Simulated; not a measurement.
# AuGd2Si4Al6, a composed functional: a self-consistent calculation at fixed positions

Program: an electronic-structure code (development build), plane waves with its own PAW datasets. The cell is strained, with displaced atoms. It was generated, and needn't be a real material.

## Input

Lengths are in Å, energies in eV and positions fractional. Keys for the starting density, mixing and convergence are left out.

```yaml
crystal:
  lattice:
    - [4.22714, 0.082122, -0.047262]
    - [-2.04245, 3.672667, -0.064925]
    - [-2.280776, 0.783792, 17.063547]
  atoms:
    - { symbol: Au, position: [0.99382, 0.998364, 0.99951] }
    - { symbol: Gd, position: [0.39578, 0.544884, 0.297823] }
    - { symbol: Gd, position: [0.534815, 0.421131, 0.710311] }
    - { symbol: Si, position: [0.107317, 0.877929, 0.408408] }
    - { symbol: Si, position: [0.903142, 0.115638, 0.594265] }
    - { symbol: Si, position: [0.760265, 0.277202, 0.199618] }
    - { symbol: Si, position: [0.229001, 0.689182, 0.793702] }
    - { symbol: Al, position: [0.811559, 0.247063, 0.437174] }
    - { symbol: Al, position: [0.229713, 0.857365, 0.556241] }
    - { symbol: Al, position: [0.645619, 0.281439, 0.050152] }
    - { symbol: Al, position: [0.319275, 0.709823, 0.958951] }
    - { symbol: Al, position: [0.025622, 0.952037, 0.148904] }
    - { symbol: Al, position: [0.959845, 0.091529, 0.852262] }
kpoints:
  mp_grid: { grid: [5, 5, 1], shift: [0.0, 0.0, 0.5] }
magnetization:
  spin_polarized: false
scf:
  occupations: { method: fermi_dirac, width: 0.0933 }
  lower_state_search: standard
hamiltonian:
  pseudopotentials: { kind: paw }
  xc: { exchange: r2scan, correlation: pbe }
basis:
  ecutwfc: 500
```

## Result

- Free energy: -37639.4211 eV per cell, -2895.3401 eV per atom (its zero depends on the PAW datasets)
- Energy extrapolated to zero smearing: -37639.2950 eV per cell
- Valence electrons: 89
- k-points at the start of the run: 13
- Spin: not polarised

Electrons near each atom are the smooth valence density's integral over a sphere (radii in Å: Au 1.40, Gd 1.40, Si 1.40, Al 1.40). The spheres may overlap, only waves up to 11 Å⁻¹ are summed, and the values aren't ionic charges.

| Atom | Electrons |
|---|---|
| Au 1 | 18.33 |
| Gd 2 | 15.85 |
| Gd 3 | 15.89 |
| Si 4 | 3.52 |
| Si 5 | 3.45 |
| Si 6 | 3.51 |
| Si 7 | 3.49 |
| Al 8 | 2.09 |
| Al 9 | 2.13 |
| Al 10 | 2.25 |
| Al 11 | 2.23 |
| Al 12 | 2.12 |
| Al 13 | 2.08 |

Long-wave Fourier components of the smooth valence density, as its integral over the cell times exp(-iG·r), in electrons:

| h k l | d, Å | Re | Im |
|---|---|---|---|
| 0 0 1 | 17.052 | 8.49 | 0.13 |
| 0 0 2 | 8.526 | -7.14 | 1.18 |
| 0 0 3 | 5.684 | 32.4 | -2.13 |
| 0 0 4 | 4.263 | 24.6 | -0.90 |
| 1 0 -1 | 3.715 | 23.5 | 4.43 |
| 0 1 0 | 3.712 | -5.27 | -2.82 |
| 1 0 0 | 3.710 | -3.24 | -4.48 |
| 0 1 1 | 3.646 | 23.6 | 1.01 |
| 0 1 -1 | 3.608 | 10.8 | -0.18 |
| 1 -1 -1 | 3.602 | -5.06 | -2.28 |
| 1 -1 0 | 3.579 | 25.6 | 2.29 |
| 1 0 -2 | 3.555 | 22.9 | 3.50 |
| 1 0 1 | 3.542 | 9.95 | 0.12 |
| 1 -1 -2 | 3.472 | 8.69 | -0.77 |

This state isn't known to be the ground state.
